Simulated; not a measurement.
# Sm2Ni2Se8, a composed functional: a self-consistent calculation at fixed positions

Program: an electronic-structure code (development build), plane waves with its own PAW datasets. The cell is a known structure type with other elements put in, at an estimated volume. It was generated, and needn't be a real material.

## Input

Lengths are in Å, energies in eV and positions fractional. Keys for the starting density, mixing and convergence are left out.

```yaml
crystal:
  lattice:
    - [4.661284, 0.0, 0.0]
    - [2.330642, -8.868824, 0.0]
    - [0.0, 0.0, -7.524442]
  atoms:
    - { symbol: Sm, position: [0.38404, 0.23192, 0.75] }
    - { symbol: Sm, position: [0.61596, 0.76808, 0.25] }
    - { symbol: Ni, position: [0.72547, 0.54906, 0.75] }
    - { symbol: Ni, position: [0.27453, 0.45094, 0.25] }
    - { symbol: Se, position: [0.19004, 0.61992, 0.9473] }
    - { symbol: Se, position: [0.80996, 0.38008, 0.4473] }
    - { symbol: Se, position: [0.80996, 0.38008, 0.0527] }
    - { symbol: Se, position: [0.19004, 0.61992, 0.5527] }
    - { symbol: Se, position: [0.578, 0.844, 0.75] }
    - { symbol: Se, position: [0.422, 0.156, 0.25] }
    - { symbol: Se, position: [0.0, 0.0, 0.0] }
    - { symbol: Se, position: [0.0, 0.0, 0.5] }
kpoints:
  mp_grid: { grid: [4, 2, 3], shift: [0.5, 0.5, 0.0] }
magnetization:
  spin_polarized: false
scf:
  occupations: { method: fermi_dirac }
  lower_state_search: standard
hamiltonian:
  pseudopotentials: { kind: paw }
  xc: { exchange: r2scan, correlation: pbesol }
total_charge: -2
basis:
  ecutwfc: 500
```

## Result

- Free energy: -72084.9185 eV per cell, -6007.0765 eV per atom (its zero depends on the PAW datasets)
- Energy extrapolated to zero smearing: -72084.6188 eV per cell
- Valence electrons: 198
- k-points at the start of the run: 8
- Spin: not polarised

Electrons near each atom are the smooth valence density's integral over a sphere (radii in Å: Sm 1.40, Ni 1.38, Se 1.40). The spheres may overlap, only waves up to 11 Å⁻¹ are summed, and the values aren't ionic charges.

| Atom | Electrons |
|---|---|
| Sm 1 | 13.60 |
| Sm 2 | 13.60 |
| Ni 3 | 17.20 |
| Ni 4 | 17.20 |
| Se 5 | 14.93 |
| Se 6 | 14.93 |
| Se 7 | 14.93 |
| Se 8 | 14.93 |
| Se 9 | 14.83 |
| Se 10 | 14.83 |
| Se 11 | 14.84 |
| Se 12 | 14.84 |

Long-wave Fourier components of the smooth valence density, as its integral over the cell times exp(-iG·r), in electrons:

| h k l | d, Å | Re | Im |
|---|---|---|---|
| 0 1 0 | 8.869 | -26.7 | 0.00 |
| 0 1 1 | 5.738 | -20.7 | 0.00 |
| 0 1 -1 | 5.738 | 20.7 | 0.00 |
| 1 0 0 | 4.508 | 0.76 | 0.00 |
| 1 1 0 | 4.508 | 0.76 | 0.00 |
| 0 2 0 | 4.434 | 23.2 | 0.00 |
| 1 0 1 | 3.867 | -12.4 | 0.00 |
| 1 0 -1 | 3.867 | 12.4 | 0.00 |
| 1 1 1 | 3.867 | 12.4 | 0.00 |
| 1 1 -1 | 3.867 | -12.4 | 0.00 |
| 0 2 1 | 3.820 | 15.0 | 0.00 |
| 0 2 -1 | 3.820 | -15.0 | 0.00 |
| 0 0 2 | 3.762 | -11.4 | 0.00 |
| 1 2 0 | 3.660 | 2.73 | 0.00 |

This state isn't known to be the ground state.
